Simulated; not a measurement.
# LiRuF6, a composed functional: a self-consistent calculation at fixed positions

Program: an electronic-structure code (development build), plane waves with its own PAW datasets. The cell is a known structure type with other elements put in, then strained and with its atoms displaced. It was generated, and needn't be a real material.

## Input

Lengths are in Å, energies in eV and positions fractional. Keys for the starting density, mixing and convergence are left out.

```yaml
crystal:
  lattice:
    - [2.461355, 4.564533, 0.079021]
    - [-2.694695, 4.699253, 0.050843]
    - [-2.591629, 1.678602, 4.502241]
  atoms:
    - { symbol: Li, position: [0.479147, 0.050578, 0.452942] }
    - { symbol: Ru, position: [0.00304, 0.98766, 0.969986] }
    - { symbol: F, position: [0.216803, 0.155695, 0.788411] }
    - { symbol: F, position: [0.663388, 0.459812, 0.755278] }
    - { symbol: F, position: [0.926236, 0.815218, 0.809515] }
    - { symbol: F, position: [0.753383, 0.850218, 0.243593] }
    - { symbol: F, position: [0.350618, 0.534221, 0.26522] }
    - { symbol: F, position: [0.07781, 0.136928, 0.253173] }
kpoints:
  mp_grid: { grid: [4, 5, 4], shift: [0.5, 0.0, 0.5] }
magnetization:
  spin_polarized: false
scf:
  occupations: { method: fermi_dirac }
  lower_state_search: "off"
hamiltonian:
  pseudopotentials: { kind: paw }
  xc: { exchange: { rpbe: 0.69, b88: 0.31 }, correlation: vwn5 }
basis:
  ecutwfc: 420
```

## Result

- Free energy: -11062.7771 eV per cell, -1382.8471 eV per atom (its zero depends on the PAW datasets)
- Energy extrapolated to zero smearing: -11062.5922 eV per cell
- Valence electrons: 61
- k-points at the start of the run: 40
- Spin: not polarised

Electrons near each atom are the smooth valence density's integral over a sphere (radii in Å: Li 1.40, Ru 1.40, F 0.96). The spheres may overlap, only waves up to 11 Å⁻¹ are summed, and the values aren't ionic charges.

| Atom | Electrons |
|---|---|
| Li 1 | 2.88 |
| Ru 2 | 16.29 |
| F 3 | 6.77 |
| F 4 | 6.71 |
| F 5 | 6.76 |
| F 6 | 6.67 |
| F 7 | 6.73 |
| F 8 | 6.64 |

Long-wave Fourier components of the smooth valence density, as the integral over the cell of the density times exp(-iG·r), in electrons:

| h k l | d, Å | Re | Im |
|---|---|---|---|
| 0 0 1 | 4.493 | 13.3 | 0.75 |
| 0 1 1 | 4.360 | 14.4 | 1.96 |
| 1 1 0 | 4.336 | 10.6 | 0.22 |
| 1 0 0 | 4.218 | 15.2 | -0.18 |
| 1 1 1 | 3.867 | 15.7 | 2.80 |
| 0 1 0 | 3.794 | 14.4 | 0.80 |
| 1 0 -1 | 3.647 | 18.3 | -3.14 |
| 0 1 2 | 2.724 | 7.93 | 5.94 |
| 1 0 1 | 2.708 | 8.86 | 3.64 |
| 1 2 1 | 2.708 | -6.21 | 2.29 |
| 1 1 -1 | 2.686 | 4.65 | -0.28 |
| 2 1 0 | 2.588 | 0.32 | -1.69 |
| 1 -1 -1 | 2.575 | -6.90 | -2.81 |
| 1 1 2 | 2.360 | 2.49 | 3.53 |

This state isn't known to be the ground state.
